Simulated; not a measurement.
# NdAg2, HSE06: a self-consistent calculation at fixed positions

Program: an electronic-structure code (development build), plane waves with its own PAW datasets. The cell matches entry 1509678 of the Crystallography Open Database, at 1.001 times its volume per atom.

## Input

Lengths are in Å, energies in eV and positions fractional. Keys for the starting density, mixing and convergence are left out.

```yaml
crystal:
  lattice:
    - [4.79003549, 0.0, 0.0]
    - [-2.39501774, 4.14829676, 0.0]
    - [0.0, 0.0, 7.06152653]
  atoms:
    - { symbol: Nd, position: [0.0, 0.0, 0.0], spin: 2.1 }
    - { symbol: Ag, position: [0.3333, 0.6667, 0.5] }
    - { symbol: Ag, position: [0.6666, 0.3333, 0.5] }
  symmetry: { detect: false, time_reversal: true }
kpoints:
  mp_grid: { grid: [3, 3, 2], shift: [0, 0, 0] }
magnetization:
  spin_polarized: true
scf:
  occupations: { method: fermi_dirac }
hamiltonian:
  pseudopotentials: { kind: paw }
  xc: hse06
basis:
  ecutwfc: 420
```

## Result

The hybrid ran on the mesh above. Its free energy and density were then corrected to a 4×4×3 mesh, by adding the change that a PBE run showed between the two meshes.

- Free energy: -22519.4815 eV per cell, -7506.4938 eV per atom (its zero depends on the PAW datasets)
- Valence electrons: 52
- k-points at the start of the run: 10
- Spin: collinear
- Total spin moment of the cell: about 4.6 μB

Electrons near each atom are the smooth valence density's integral over a sphere (radii in Å: Nd 1.40, Ag 1.40). The spheres may overlap, only waves up to 11 Å⁻¹ are summed, and the values aren't ionic charges. The spin moments are the program's own, from other spheres that don't overlap.

| Atom | Electrons | Spin moment, μB |
|---|---|---|
| Nd 1 | 11.52 | 4.14 |
| Ag 2 | 17.96 | 0.01 |
| Ag 3 | 17.96 | 0.01 |

Long-wave Fourier components of the smooth valence density, as its integral over the cell times exp(-iG·r), in electrons:

| h k l | d, Å | Re | Im |
|---|---|---|---|
| 0 0 1 | 7.061 | -23.4 | 0.00 |
| 0 1 0 | 4.148 | -6.22 | 0.00 |
| 1 0 0 | 4.148 | -6.22 | 0.00 |
| 1 -1 0 | 4.148 | -6.22 | 0.00 |
| 0 1 1 | 3.577 | 22.1 | 0.00 |
| 0 1 -1 | 3.577 | 22.1 | 0.00 |
| 1 0 1 | 3.577 | 22.2 | 0.00 |
| 1 0 -1 | 3.577 | 22.2 | 0.00 |
| 1 -1 1 | 3.577 | 22.2 | 0.00 |
| 1 -1 -1 | 3.577 | 22.2 | 0.00 |
| 0 0 2 | 3.531 | 36.1 | 0.00 |
| 0 1 2 | 2.689 | -5.58 | 0.00 |
| 0 1 -2 | 2.689 | -5.57 | 0.00 |
| 1 0 2 | 2.689 | -5.58 | 0.00 |

This state isn't known to be the ground state. A hybrid can settle in a wrong state on a partly filled d or f shell, so these values are doubtful.
